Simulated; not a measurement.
# Pt3PdSb4Fe4, PBE: a self-consistent calculation at fixed positions

Program: an electronic-structure code (development build), plane waves with its own PAW datasets. The cell is a crystal's, with a point defect. It was generated, and needn't be a real material.

## Input

Lengths are in Å, energies in eV and positions fractional. Keys for the starting density, mixing and convergence are left out.

```yaml
crystal:
  lattice:
    - [6.203782, 0.013969, 0.005366]
    - [0.013969, 6.20137, 0.010507]
    - [0.005366, 0.010507, 6.121922]
  atoms:
    - { symbol: Pt, position: [0.007205, 0.99643, 0.999223] }
    - { symbol: Pd, position: [0.519696, 0.011612, 0.495402] }
    - { symbol: Pt, position: [0.513459, 0.507524, 0.989528] }
    - { symbol: Pt, position: [0.991444, 0.49223, 0.519126] }
    - { symbol: Sb, position: [0.381251, 0.374184, 0.368964] }
    - { symbol: Sb, position: [0.119831, 0.613808, 0.882434] }
    - { symbol: Sb, position: [0.88059, 0.132201, 0.641667] }
    - { symbol: Sb, position: [0.642374, 0.885981, 0.113097] }
    - { symbol: Fe, position: [0.60821, 0.640431, 0.613433] }
    - { symbol: Fe, position: [0.892242, 0.389215, 0.130807] }
    - { symbol: Fe, position: [0.125502, 0.863265, 0.375163] }
    - { symbol: Fe, position: [0.380742, 0.136416, 0.885878] }
kpoints:
  mp_grid: { grid: [3, 3, 3], shift: [0.0, 0.0, 0.0] }
magnetization:
  spin_polarized: false
scf:
  occupations: { method: fermi_dirac, width: 0.0432 }
  lower_state_search: "off"
hamiltonian:
  pseudopotentials: { kind: paw }
  xc: pbe
basis:
  ecutwfc: 420
```

## Result

- Free energy: -88393.9135 eV per cell, -7366.1595 eV per atom (its zero depends on the PAW datasets)
- Energy extrapolated to zero smearing: -88393.8004 eV per cell
- Valence electrons: 196
- k-points at the start of the run: 14
- Spin: not polarised

Electrons near each atom are the smooth valence density's integral over a sphere (radii in Å: Pt 1.40, Pd 1.40, Sb 1.40, Fe 1.40). The spheres may overlap, only waves up to 11 Å⁻¹ are summed, and the values aren't ionic charges.

| Atom | Electrons |
|---|---|
| Pt 1 | 17.32 |
| Pd 2 | 17.57 |
| Pt 3 | 17.19 |
| Pt 4 | 17.28 |
| Sb 5 | 13.18 |
| Sb 6 | 13.31 |
| Sb 7 | 13.32 |
| Sb 8 | 13.26 |
| Fe 9 | 15.46 |
| Fe 10 | 15.48 |
| Fe 11 | 15.30 |
| Fe 12 | 15.41 |

Long-wave Fourier components of the smooth valence density, as its integral over the cell times exp(-iG·r), in electrons:

| h k l | d, Å | Re | Im |
|---|---|---|---|
| 1 0 0 | 6.204 | 0.81 | 2.78 |
| 0 1 0 | 6.201 | -1.53 | -0.67 |
| 0 0 1 | 6.122 | 1.81 | 1.52 |
| 1 1 0 | 4.396 | -3.38 | -1.36 |
| 1 -1 0 | 4.376 | -1.00 | -2.19 |
| 0 1 1 | 4.364 | 1.34 | -5.04 |
| 1 0 1 | 4.361 | 1.78 | -5.25 |
| 1 0 -1 | 4.354 | 3.49 | 2.31 |
| 0 1 -1 | 4.349 | -1.11 | -3.13 |
| 1 1 1 | 3.577 | 16.9 | -1.26 |
| 1 1 -1 | 3.564 | 13.5 | 2.68 |
| 1 -1 -1 | 3.562 | 23.4 | -5.72 |
| 1 -1 1 | 3.558 | 15.8 | 0.98 |
| 2 0 0 | 3.102 | 50.8 | -4.44 |

This state isn't known to be the ground state.
